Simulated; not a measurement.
# K2Fe4S6, a composed functional: a self-consistent calculation at fixed positions

Program: an electronic-structure code (development build), plane waves with its own PAW datasets. The cell is strained, with displaced atoms. It was generated, and needn't be a real material.

## Input

Lengths are in Å, energies in eV and positions fractional. Keys for the starting density, mixing and convergence are left out.

```yaml
crystal:
  lattice:
    - [4.65029, 5.626087, 0.003534]
    - [4.612442, -5.595063, 0.063544]
    - [-0.040194, 0.029476, -5.482258]
  atoms:
    - { symbol: K, position: [0.655276, 0.288397, 0.775028] }
    - { symbol: K, position: [0.320929, 0.665272, 0.228643] }
    - { symbol: Fe, position: [0.835674, 0.870423, 0.993172] }
    - { symbol: Fe, position: [0.157438, 0.137059, 0.48831] }
    - { symbol: Fe, position: [0.146233, 0.153578, 0.022728] }
    - { symbol: Fe, position: [0.864332, 0.835529, 0.462471] }
    - { symbol: S, position: [0.126032, 0.870143, 0.744689] }
    - { symbol: S, position: [0.902721, 0.123511, 0.267824] }
    - { symbol: S, position: [0.632411, 0.837572, 0.725898] }
    - { symbol: S, position: [0.376527, 0.205862, 0.214029] }
    - { symbol: S, position: [0.8184, 0.582738, 0.241124] }
    - { symbol: S, position: [0.169732, 0.39956, 0.73543] }
kpoints:
  mp_grid: { grid: [3, 3, 4], shift: [0.0, 0.0, 0.0] }
magnetization:
  spin_polarized: false
scf:
  occupations: { method: tetrahedron }
  lower_state_search: "off"
hamiltonian:
  pseudopotentials: { kind: paw }
  xc: { exchange: { rpbe: 0.59, pbe: 0.41 }, correlation: pbe }
basis:
  ecutwfc: 420
```

## Result

- Free energy: -26443.8984 eV per cell, -2203.6582 eV per atom (its zero depends on the PAW datasets)
- Valence electrons: 118
- k-points at the start of the run: 19
- Spin: not polarised

Electrons near each atom are the smooth valence density's integral over a sphere (radii in Å: K 1.40, Fe 1.40, S 1.32). The spheres may overlap, only waves up to 11 Å⁻¹ are summed, and the values aren't ionic charges.

| Atom | Electrons |
|---|---|
| K 1 | 7.80 |
| K 2 | 7.79 |
| Fe 3 | 15.84 |
| Fe 4 | 15.97 |
| Fe 5 | 16.21 |
| Fe 6 | 15.94 |
| S 7 | 5.24 |
| S 8 | 5.53 |
| S 9 | 5.46 |
| S 10 | 5.64 |
| S 11 | 5.27 |
| S 12 | 5.23 |

Long-wave Fourier components of the smooth valence density, as its integral over the cell times exp(-iG·r), in electrons:

| h k l | d, Å | Re | Im |
|---|---|---|---|
| 1 0 0 | 7.167 | 32.4 | -1.19 |
| 0 1 0 | 7.119 | 32.8 | -1.67 |
| 1 -1 0 | 5.610 | 53.0 | 0.31 |
| 0 0 1 | 5.482 | 1.88 | -5.72 |
| 1 1 0 | 4.631 | -10.0 | 2.94 |
| 0 1 -1 | 4.382 | -2.86 | -3.30 |
| 1 0 -1 | 4.363 | 2.13 | 6.03 |
| 1 0 1 | 4.345 | -7.60 | -2.71 |
| 0 1 1 | 4.306 | 3.49 | -3.36 |
| 1 -1 1 | 3.942 | 1.19 | -2.17 |
| 1 -1 -1 | 3.900 | -2.67 | 12.5 |
| 2 0 0 | 3.583 | -24.8 | -1.51 |
| 1 1 -1 | 3.563 | 4.67 | 0.79 |
| 0 2 0 | 3.559 | -22.5 | -1.45 |

This state isn't known to be the ground state.
